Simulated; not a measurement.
# Ti4Zr6Ga6, r2SCAN: a self-consistent calculation at fixed positions

Program: an electronic-structure code (development build), plane waves with its own PAW datasets. The cell is strained, with displaced atoms. It was generated, and needn't be a real material.

## Input

Lengths are in Å, energies in eV and positions fractional. Keys for the starting density, mixing and convergence are left out.

```yaml
crystal:
  lattice:
    - [7.769593, -0.018725, 0.102535]
    - [-3.901013, 6.711605, 0.038132]
    - [0.071313, 0.071796, 5.468379]
  atoms:
    - { symbol: Ti, position: [0.315323, 0.649438, 0.04709] }
    - { symbol: Ti, position: [0.656695, 0.306015, 0.491962] }
    - { symbol: Ti, position: [0.636028, 0.313222, 0.991075] }
    - { symbol: Ti, position: [0.310382, 0.671829, 0.524867] }
    - { symbol: Zr, position: [0.212067, 0.018858, 0.229922] }
    - { symbol: Zr, position: [0.231271, 0.254682, 0.764739] }
    - { symbol: Zr, position: [0.027816, 0.232384, 0.354763] }
    - { symbol: Zr, position: [0.764933, 0.962252, 0.722718] }
    - { symbol: Zr, position: [0.747913, 0.751723, 0.250438] }
    - { symbol: Zr, position: [0.982328, 0.748709, 0.735219] }
    - { symbol: Ga, position: [0.559852, 0.99793, 0.24699] }
    - { symbol: Ga, position: [0.631259, 0.598315, 0.720286] }
    - { symbol: Ga, position: [0.981809, 0.59956, 0.284906] }
    - { symbol: Ga, position: [0.378806, 0.007927, 0.724858] }
    - { symbol: Ga, position: [0.411288, 0.388826, 0.268722] }
    - { symbol: Ga, position: [0.996856, 0.406949, 0.758837] }
kpoints:
  mp_grid: { grid: [3, 3, 4], shift: [0.5, 0.0, 0.5] }
magnetization:
  spin_polarized: false
scf:
  occupations: { method: cold, width: 0.0521 }
  lower_state_search: "off"
hamiltonian:
  pseudopotentials: { kind: paw }
  xc: r2scan
basis:
  ecutwfc: 500
```

## Result

- Free energy: -57933.2710 eV per cell, -3620.8294 eV per atom (its zero depends on the PAW datasets)
- Energy extrapolated to zero smearing: -57933.2714 eV per cell
- Valence electrons: 198
- k-points at the start of the run: 18
- Spin: not polarised

Electrons near each atom are the smooth valence density's integral over a sphere (radii in Å: Ti 1.40, Zr 1.40, Ga 1.40). The spheres may overlap, only waves up to 11 Å⁻¹ are summed, and the values aren't ionic charges.

| Atom | Electrons |
|---|---|
| Ti 1 | 10.82 |
| Ti 2 | 11.07 |
| Ti 3 | 10.95 |
| Ti 4 | 10.98 |
| Zr 5 | 10.18 |
| Zr 6 | 10.19 |
| Zr 7 | 10.27 |
| Zr 8 | 10.17 |
| Zr 9 | 10.11 |
| Zr 10 | 10.25 |
| Ga 11 | 12.39 |
| Ga 12 | 12.69 |
| Ga 13 | 12.44 |
| Ga 14 | 12.45 |
| Ga 15 | 12.66 |
| Ga 16 | 12.51 |

Long-wave Fourier components of the smooth valence density, as its integral over the cell times exp(-iG·r), in electrons:

| h k l | d, Å | Re | Im |
|---|---|---|---|
| 1 -1 0 | 6.736 | -6.81 | -9.33 |
| 1 0 0 | 6.705 | -10.7 | -2.92 |
| 0 1 0 | 6.700 | -12.9 | -1.38 |
| 0 0 1 | 5.465 | -13.6 | 0.54 |
| 1 0 1 | 4.313 | -8.95 | 4.11 |
| 0 1 1 | 4.291 | -0.13 | -1.20 |
| 1 -1 1 | 4.264 | -0.07 | -2.46 |
| 1 -1 -1 | 4.225 | 1.86 | -2.93 |
| 0 1 -1 | 4.181 | 0.76 | 1.75 |
| 1 0 -1 | 4.163 | -0.89 | -9.08 |
| 2 -1 0 | 3.884 | 4.60 | 9.64 |
| 1 -2 0 | 3.881 | -0.17 | 0.18 |
| 1 1 0 | 3.863 | -13.6 | 2.59 |
| 2 -2 0 | 3.368 | 7.57 | 0.51 |

This state isn't known to be the ground state.
